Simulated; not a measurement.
# As4SO6K, r2SCAN: a self-consistent calculation at fixed positions

Program: an electronic-structure code (development build), plane waves with its own PAW datasets. The cell is a known structure type with other elements put in, then strained and with its atoms displaced. It was generated, and needn't be a real material.

## Input

Lengths are in Å, energies in eV and positions fractional. Keys for the starting density, mixing and convergence are left out.

```yaml
crystal:
  lattice:
    - [2.45245, 4.248263, -0.110058]
    - [-2.562456, 4.311775, -0.113565]
    - [0.00598, -0.220172, 8.74614]
  atoms:
    - { symbol: As, position: [0.338312, 0.332885, 0.206194] }
    - { symbol: As, position: [0.681348, 0.630078, 0.19146] }
    - { symbol: As, position: [0.339875, 0.355245, 0.784608] }
    - { symbol: As, position: [0.68763, 0.634579, 0.806876] }
    - { symbol: S, position: [0.018192, 0.976562, 0.984406] }
    - { symbol: O, position: [0.536638, 0.489165, 0.341154] }
    - { symbol: O, position: [0.480494, 0.032064, 0.323999] }
    - { symbol: O, position: [0.996799, 0.513873, 0.316792] }
    - { symbol: O, position: [0.025367, 0.464784, 0.66917] }
    - { symbol: O, position: [0.49922, 0.002863, 0.658795] }
    - { symbol: O, position: [0.553917, 0.422921, 0.657125] }
    - { symbol: K, position: [0.028114, 0.998858, 0.504753] }
kpoints:
  mp_grid: { grid: [4, 4, 2], shift: [0.0, 0.5, 0.5] }
magnetization:
  spin_polarized: false
scf:
  occupations: { method: cold, width: 0.0808 }
  lower_state_search: "off"
hamiltonian:
  pseudopotentials: { kind: paw }
  xc: r2scan
basis:
  ecutwfc: 500
```

## Result

- Free energy: -25312.8022 eV per cell, -2109.4002 eV per atom (its zero depends on the PAW datasets)
- Energy extrapolated to zero smearing: -25312.8024 eV per cell
- Valence electrons: 111
- k-points at the start of the run: 16
- Spin: not polarised

Electrons near each atom are the smooth valence density's integral over a sphere (radii in Å: As 1.40, S 1.32, O 0.95, K 1.40). The spheres may overlap, only waves up to 11 Å⁻¹ are summed, and the values aren't ionic charges.

| Atom | Electrons |
|---|---|
| As 1 | 15.41 |
| As 2 | 14.86 |
| As 3 | 15.72 |
| As 4 | 14.22 |
| S 5 | 5.00 |
| O 6 | 5.73 |
| O 7 | 5.77 |
| O 8 | 5.88 |
| O 9 | 5.86 |
| O 10 | 5.64 |
| O 11 | 5.79 |
| K 12 | 7.86 |

Long-wave Fourier components of the smooth valence density, as its integral over the cell times exp(-iG·r), in electrons:

| h k l | d, Å | Re | Im |
|---|---|---|---|
| 0 0 1 | 8.737 | -3.39 | 0.47 |
| 0 1 0 | 4.374 | -28.4 | -6.15 |
| 0 0 2 | 4.369 | -43.7 | -2.19 |
| 1 0 0 | 4.278 | -21.8 | 1.53 |
| 1 1 0 | 4.275 | -19.3 | -0.55 |
| 0 1 -1 | 3.953 | -7.73 | 4.14 |
| 1 1 -1 | 3.920 | -2.50 | -2.99 |
| 1 0 -1 | 3.881 | -2.61 | 1.48 |
| 0 1 1 | 3.870 | -5.25 | 4.11 |
| 1 0 1 | 3.804 | -3.12 | 3.21 |
| 1 1 1 | 3.764 | -5.39 | 0.46 |
| 1 1 -2 | 3.137 | 26.8 | -5.42 |
| 0 1 -2 | 3.133 | 35.7 | 5.96 |
| 1 0 -2 | 3.096 | 26.5 | -1.39 |

This state isn't known to be the ground state.
